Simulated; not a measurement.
# Rh3Cr3As3, PBE: a self-consistent calculation at fixed positions

Program: an electronic-structure code (development build), plane waves with its own PAW datasets. The cell is a slab in vacuum. It was generated, and needn't be a real material.

## Input

Lengths are in Å, energies in eV and positions fractional. Keys for the starting density, mixing and convergence are left out.

```yaml
crystal:
  lattice:
    - [6.234453, 0.0, 0.0]
    - [0.036693, 3.646749, 0.0]
    - [0.0, 0.0, 15.872642]
  atoms:
    - { symbol: Rh, position: [0.797427, 0.999691, 0.123011] }
    - { symbol: Rh, position: [0.309063, 0.00795, 0.286852] }
    - { symbol: Rh, position: [0.182598, 0.999139, 0.048635] }
    - { symbol: Cr, position: [0.636742, 0.549042, 0.239685] }
    - { symbol: Cr, position: [0.144801, 0.50414, 0.184752] }
    - { symbol: Cr, position: [0.532433, 0.531018, 0.039293] }
    - { symbol: As, position: [0.934193, 0.51059, 0.041526] }
    - { symbol: As, position: [0.441017, 0.97583, 0.151898] }
    - { symbol: As, position: [0.944208, 0.026909, 0.266799] }
kpoints:
  mp_grid: { grid: [3, 5, 1], shift: [0.5, 0.5, 0.0] }
magnetization:
  spin_polarized: false
scf:
  occupations: { method: fermi_dirac }
  lower_state_search: "off"
hamiltonian:
  pseudopotentials: { kind: paw }
  xc: pbe
basis:
  ecutwfc: 420
```

## Result

- Free energy: -43905.2394 eV per cell, -4878.3599 eV per atom (its zero depends on the PAW datasets)
- Energy extrapolated to zero smearing: -43904.9324 eV per cell
- Valence electrons: 138
- k-points at the start of the run: 8
- Spin: not polarised

Electrons near each atom are the smooth valence density's integral over a sphere (radii in Å: Rh 1.40, Cr 1.40, As 1.40). The spheres may overlap, only waves up to 11 Å⁻¹ are summed, and the values aren't ionic charges.

| Atom | Electrons |
|---|---|
| Rh 1 | 16.76 |
| Rh 2 | 16.40 |
| Rh 3 | 16.53 |
| Cr 4 | 13.21 |
| Cr 5 | 13.42 |
| Cr 6 | 13.14 |
| As 7 | 14.59 |
| As 8 | 14.96 |
| As 9 | 14.37 |

Long-wave Fourier components of the smooth valence density, as its integral over the cell times exp(-iG·r), in electrons:

| h k l | d, Å | Re | Im |
|---|---|---|---|
| 0 0 1 | 15.873 | 65.0 | -93.1 |
| 0 0 2 | 7.936 | -17.4 | -52.6 |
| 1 0 0 | 6.234 | 4.89 | -6.16 |
| 1 0 1 | 5.803 | -0.38 | 0.41 |
| 1 0 -1 | 5.803 | 8.93 | 2.43 |
| 0 0 3 | 5.291 | 4.08 | -3.67 |
| 1 0 2 | 4.902 | 9.09 | 2.22 |
| 1 0 -2 | 4.902 | -0.44 | 3.56 |
| 1 0 3 | 4.034 | 10.1 | -8.70 |
| 1 0 -3 | 4.034 | 2.70 | -4.32 |
| 0 0 4 | 3.968 | 22.5 | -26.1 |
| 0 1 0 | 3.647 | 17.1 | 5.58 |
| 0 1 1 | 3.554 | 0.51 | -14.6 |
| 0 1 -1 | 3.554 | -5.65 | 23.3 |

This state isn't known to be the ground state.
